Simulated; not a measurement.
# Dy2B4O8Cl2, PBE: a self-consistent calculation at fixed positions

Program: an electronic-structure code (development build), plane waves with its own PAW datasets. The cell is a known structure type with other elements put in, then strained and with its atoms displaced. It was generated, and needn't be a real material.

## Input

Lengths are in Å, energies in eV and positions fractional. Keys for the starting density, mixing and convergence are left out.

```yaml
crystal:
  lattice:
    - [4.13833, 0.014686, -0.043137]
    - [2.010733, 5.986655, 0.003486]
    - [0.032111, 1.110937, 7.655069]
  atoms:
    - { symbol: Dy, position: [0.202685, 0.043557, 0.232498] }
    - { symbol: Dy, position: [0.789601, 0.992197, 0.777587] }
    - { symbol: B, position: [0.447215, 0.431581, 0.20018] }
    - { symbol: B, position: [0.572898, 0.570656, 0.807026] }
    - { symbol: O, position: [0.842211, 0.849443, 0.092766] }
    - { symbol: O, position: [0.173375, 0.159452, 0.920367] }
    - { symbol: O, position: [0.655577, 0.236493, 0.209356] }
    - { symbol: O, position: [0.34124, 0.768477, 0.790266] }
    - { symbol: O, position: [0.533139, 0.619946, 0.168705] }
    - { symbol: O, position: [0.47794, 0.361694, 0.810048] }
    - { symbol: B, position: [0.836913, 0.659295, 0.145097] }
    - { symbol: B, position: [0.157835, 0.357978, 0.848433] }
    - { symbol: O, position: [0.111003, 0.456435, 0.179157] }
    - { symbol: O, position: [0.885473, 0.541057, 0.816076] }
    - { symbol: Cl, position: [0.863205, 0.789213, 0.47026] }
    - { symbol: Cl, position: [0.144021, 0.200723, 0.557293] }
kpoints:
  mp_grid: { grid: [5, 3, 3], shift: [0.5, 0.0, 0.5] }
magnetization:
  spin_polarized: false
scf:
  occupations: { method: fermi_dirac }
  lower_state_search: "off"
hamiltonian:
  pseudopotentials: { kind: paw }
  xc: pbe
basis:
  ecutwfc: 420
```

## Result

- Free energy: -28543.4417 eV per cell, -1783.9651 eV per atom (its zero depends on the PAW datasets)
- Energy extrapolated to zero smearing: -28542.6211 eV per cell
- Valence electrons: 114
- k-points at the start of the run: 23
- Spin: not polarised

Electrons near each atom are the smooth valence density's integral over a sphere (radii in Å: Dy 1.40, B 1.15, O 0.95, Cl 1.28). The spheres may overlap, only waves up to 11 Å⁻¹ are summed, and the values aren't ionic charges.

| Atom | Electrons |
|---|---|
| Dy 1 | 17.72 |
| Dy 2 | 17.74 |
| B 3 | 6.23 |
| B 4 | 5.93 |
| O 5 | 6.02 |
| O 6 | 5.96 |
| O 7 | 6.01 |
| O 8 | 5.93 |
| O 9 | 6.11 |
| O 10 | 6.02 |
| B 11 | 6.06 |
| B 12 | 6.09 |
| O 13 | 6.08 |
| O 14 | 6.24 |
| Cl 15 | 6.24 |
| Cl 16 | 6.28 |

Long-wave Fourier components of the smooth valence density, as its integral over the cell times exp(-iG·r), in electrons:

| h k l | d, Å | Re | Im |
|---|---|---|---|
| 0 0 1 | 7.650 | 20.2 | 0.90 |
| 0 1 0 | 5.914 | 19.1 | -4.22 |
| 0 1 1 | 5.054 | -5.79 | -0.07 |
| 0 1 -1 | 4.377 | 0.03 | -1.22 |
| 1 0 0 | 3.913 | 9.88 | 0.40 |
| 1 1 0 | 3.900 | -3.10 | -0.11 |
| 0 0 2 | 3.825 | -40.5 | -1.05 |
| 1 0 -1 | 3.562 | 13.3 | 1.55 |
| 1 1 1 | 3.538 | -15.3 | 1.91 |
| 0 1 2 | 3.453 | -7.26 | 6.04 |
| 1 1 -1 | 3.414 | 17.1 | -1.29 |
| 1 0 1 | 3.411 | -17.5 | -0.07 |
| 0 1 -2 | 3.015 | -11.1 | 2.04 |
| 0 2 0 | 2.957 | 12.9 | -5.05 |

This state isn't known to be the ground state.
